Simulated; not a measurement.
# AuCrS2, r2SCAN +U: a self-consistent calculation at fixed positions

Program: an electronic-structure code (development build), plane waves with its own PAW datasets. The cell is strained, with displaced atoms. It was generated, and needn't be a real material.

## Input

Lengths are in Å, energies in eV and positions fractional. Keys for the starting density, mixing and convergence are left out.

```yaml
crystal:
  lattice:
    - [1.783577, 3.056166, 0.002675]
    - [-1.77118, 3.049008, -0.002897]
    - [-1.763865, 1.013684, 7.228617]
  atoms:
    - { symbol: Au, position: [0.796649, 0.355246, 0.513632] }
    - { symbol: Cr, position: [0.266236, 0.329538, 0.998401] }
    - { symbol: S, position: [0.935489, 0.074963, 0.81358] }
    - { symbol: S, position: [0.756701, 0.548404, 0.176693] }
kpoints:
  mp_grid: { grid: [6, 6, 3], shift: [0.5, 0.0, 0.0] }
magnetization:
  spin_polarized: true
scf:
  occupations: { method: fermi_dirac }
hamiltonian:
  pseudopotentials: { kind: paw }
  xc: r2scan
  hubbard: { projectors: atomic, sites: [{ species: Cr, l: d, u_eff: 4.81 }] }
basis:
  ecutwfc: 500
```

## Result

- Free energy: -18356.9844 eV per cell, -4589.2461 eV per atom (its zero depends on the PAW datasets)
- Energy extrapolated to zero smearing: -18356.9794 eV per cell
- Valence electrons: 45
- k-points at the start of the run: 54
- Spin: collinear
- Total spin moment of the cell: about 3.0 μB

Electrons near each atom are the smooth valence density's integral over a sphere (radii in Å: Au 1.40, Cr 1.40, S 1.32). The spheres may overlap, only waves up to 11 Å⁻¹ are summed, and the values aren't ionic charges. The spin moments are the program's own, from other spheres that don't overlap.

| Atom | Electrons | Spin moment, μB |
|---|---|---|
| Au 1 | 17.91 | -0.04 |
| Cr 2 | 13.45 | 2.98 |
| S 3 | 5.65 | -0.19 |
| S 4 | 5.51 | -0.20 |

Eigenvalues of the Hubbard occupation matrices (spin up; spin down):

- Cr 2 3d: 0.71 0.73 0.99 0.99 0.99; 0.08 0.11 0.12 0.33 0.40

Long-wave Fourier components of the smooth valence density, as its integral over the cell times exp(-iG·r), in electrons:

| h k l | d, Å | Re | Im |
|---|---|---|---|
| 0 0 1 | 7.231 | -0.11 | 1.74 |
| 0 0 2 | 3.616 | 19.3 | -2.40 |
| 1 0 0 | 3.048 | 5.05 | 5.68 |
| 0 1 1 | 3.035 | 5.19 | 4.70 |
| 1 1 0 | 3.023 | 0.79 | -6.93 |
| 1 0 -1 | 2.958 | -3.81 | -21.0 |
| 0 1 0 | 2.953 | -11.7 | -17.6 |
| 1 1 1 | 2.938 | -14.8 | 17.0 |
| 1 0 1 | 2.680 | -2.75 | -15.4 |
| 0 1 2 | 2.666 | -10.6 | -11.5 |
| 1 1 -1 | 2.660 | -11.7 | 9.41 |
| 0 1 -1 | 2.507 | -0.08 | -2.01 |
| 1 0 -2 | 2.507 | -1.91 | -1.14 |
| 1 1 2 | 2.497 | -4.83 | -1.45 |

This state isn't known to be the ground state.
